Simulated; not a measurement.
# BeCu, PBE: a self-consistent calculation at fixed positions

Program: an electronic-structure code (development build), plane waves with its own PAW datasets. The cell is disordered. It was generated, and needn't be a real material.

## Input

Lengths are in Å, energies in eV and positions fractional. Keys for the starting density, mixing and convergence are left out.

```yaml
crystal:
  lattice:
    - [2.780797, 0.218735, -0.382775]
    - [0.329673, 2.995179, 0.047683]
    - [0.218075, 0.150499, 2.699912]
  atoms:
    - { symbol: Be, position: [0.167487, 0.910022, 0.340782] }
    - { symbol: Cu, position: [0.564819, 0.335025, 0.854896] }
kpoints:
  mp_grid: { grid: [6, 6, 7], shift: [0.0, 0.5, 0.0] }
magnetization:
  spin_polarized: false
scf:
  occupations: { method: fermi_dirac }
  lower_state_search: "off"
hamiltonian:
  pseudopotentials: { kind: paw }
  xc: pbe
basis:
  ecutwfc: 420
```

## Result

- Free energy: -6717.6205 eV per cell, -3358.8103 eV per atom (its zero depends on the PAW datasets)
- Energy extrapolated to zero smearing: -6717.6117 eV per cell
- Valence electrons: 21
- k-points at the start of the run: 126
- Spin: not polarised

Electrons near each atom are the smooth valence density's integral over a sphere (radii in Å: Be 1.31, Cu 1.40). The spheres may overlap, only waves up to 11 Å⁻¹ are summed, and the values aren't ionic charges.

| Atom | Electrons |
|---|---|
| Be 1 | 1.99 |
| Cu 2 | 18.73 |

Long-wave Fourier components of the smooth valence density, as the integral over the cell of the density times exp(-iG·r), in electrons:

| h k l | d, Å | Re | Im |
|---|---|---|---|
| 0 1 0 | 2.950 | -6.88 | -12.2 |
| 1 0 0 | 2.762 | -12.6 | 5.13 |
| 0 0 1 | 2.698 | 8.24 | 10.6 |
| 1 1 0 | 2.237 | 10.0 | 7.16 |
| 0 1 1 | 2.088 | 4.30 | -10.9 |
| 1 0 -1 | 1.999 | -2.80 | 11.0 |
| 0 1 -1 | 1.907 | -10.7 | -1.37 |
| 1 0 1 | 1.868 | -9.31 | -5.16 |
| 1 -1 0 | 1.850 | 1.34 | -10.5 |
| 1 1 1 | 1.734 | 0.32 | 10.0 |
| 1 1 -1 | 1.710 | 9.50 | -2.80 |
| 1 -1 -1 | 1.604 | -6.58 | -6.58 |
| 0 2 0 | 1.475 | -4.07 | 7.31 |
| 1 -1 1 | 1.458 | 7.20 | -4.24 |

This state isn't known to be the ground state.
